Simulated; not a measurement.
# La4Fe4As4O4, PBE +U: a self-consistent calculation at fixed positions

Program: an electronic-structure code (development build), plane waves with its own PAW datasets. The cell matches entry 4107570 of the Crystallography Open Database, at 1.011 times its volume per atom.

## Input

Lengths are in Å, energies in eV and positions fractional. Keys for the starting density, mixing and convergence are left out.

```yaml
crystal:
  lattice:
    - [4.04952408, 0.0, 0.0]
    - [0.0, 4.04952408, 0.0]
    - [0.0, 0.0, 17.54329138]
  atoms:
    - { symbol: La, position: [0.25, 0.25, 0.07077], spin: 0.0 }
    - { symbol: La, position: [0.25, 0.25, 0.57077], spin: 0.0 }
    - { symbol: La, position: [0.75, 0.75, 0.42923], spin: 0.0 }
    - { symbol: La, position: [0.75, 0.75, 0.92923], spin: 0.0 }
    - { symbol: Fe, position: [0.75, 0.25, 0.25], spin: 4.0 }
    - { symbol: Fe, position: [0.75, 0.25, 0.75], spin: 4.0 }
    - { symbol: Fe, position: [0.25, 0.75, 0.25], spin: 4.0 }
    - { symbol: Fe, position: [0.25, 0.75, 0.75], spin: 4.0 }
    - { symbol: As, position: [0.25, 0.25, 0.3256], spin: 0.0 }
    - { symbol: As, position: [0.25, 0.25, 0.8256], spin: 0.0 }
    - { symbol: As, position: [0.75, 0.75, 0.1744], spin: 0.0 }
    - { symbol: As, position: [0.75, 0.75, 0.6744], spin: 0.0 }
    - { symbol: O, position: [0.75, 0.25, 0.0], spin: 0.0 }
    - { symbol: O, position: [0.75, 0.25, 0.5], spin: 0.0 }
    - { symbol: O, position: [0.25, 0.75, 0.0], spin: 0.0 }
    - { symbol: O, position: [0.25, 0.75, 0.5], spin: 0.0 }
kpoints:
  mp_grid: { grid: [5, 5, 1], shift: [0.5, 0.5, 0.0] }
magnetization:
  spin_polarized: true
scf:
  occupations: { method: gaussian, width: 0.0165 }
  lower_state_search: full
hamiltonian:
  pseudopotentials: { kind: paw }
  xc: pbe
  hubbard: { projectors: atomic, sites: [{ species: Fe, l: d, u_eff: 6.68 }] }
total_charge: 1
basis:
  ecutwfc: 420
```

## Result

- Free energy: -64634.9005 eV per cell, -4039.6813 eV per atom (its zero depends on the PAW datasets)
- Energy extrapolated to zero smearing: -64634.9001 eV per cell
- Valence electrons: 191
- k-points at the start of the run: 13 (the crystal's symmetry wasn't imposed)
- Spin: collinear
- Total spin moment of the cell: about 0.0 μB

Electrons near each atom are the smooth valence density's integral over a sphere (radii in Å: La 1.40, Fe 1.40, As 1.40, O 0.95). The spheres may overlap, only waves up to 11 Å⁻¹ are summed, and the values aren't ionic charges. The spin moments are the program's own, from other spheres that don't overlap.

| Atom | Electrons | Spin moment, μB |
|---|---|---|
| La 1 | 8.27 | 0.00 |
| La 2 | 8.27 | 0.00 |
| La 3 | 8.27 | 0.00 |
| La 4 | 8.27 | 0.00 |
| Fe 5 | 15.62 | 2.80 |
| Fe 6 | 15.62 | -2.80 |
| Fe 7 | 15.62 | -2.80 |
| Fe 8 | 15.62 | 2.80 |
| As 9 | 14.28 | 0.02 |
| As 10 | 14.28 | 0.02 |
| As 11 | 14.28 | -0.02 |
| As 12 | 14.28 | -0.02 |
| O 13 | 5.70 | 0.00 |
| O 14 | 5.69 | 0.00 |
| O 15 | 5.69 | 0.00 |
| O 16 | 5.70 | 0.00 |

Long-wave Fourier components of the smooth valence density, as its integral over the cell times exp(-iG·r), in electrons:

| h k l | d, Å | Re | Im |
|---|---|---|---|
| 0 0 2 | 8.772 | -46.6 | 0.00 |
| 0 0 4 | 4.386 | 54.1 | 0.00 |
| 0 1 1 | 3.946 | 0.00 | -0.14 |
| 0 1 -1 | 3.946 | 0.00 | -0.08 |
| 1 0 1 | 3.946 | 0.00 | 0.08 |
| 1 0 -1 | 3.946 | 0.00 | 0.14 |
| 0 1 2 | 3.677 | 20.0 | 0.00 |
| 0 1 -2 | 3.677 | -20.1 | 0.00 |
| 1 0 2 | 3.677 | 20.1 | 0.00 |
| 1 0 -2 | 3.677 | -20.0 | 0.00 |
| 0 1 3 | 3.329 | 0.00 | 0.26 |
| 0 1 -3 | 3.329 | 0.00 | 0.05 |
| 1 0 3 | 3.329 | 0.00 | -0.05 |
| 1 0 -3 | 3.329 | 0.00 | -0.26 |

This state isn't known to be the ground state.
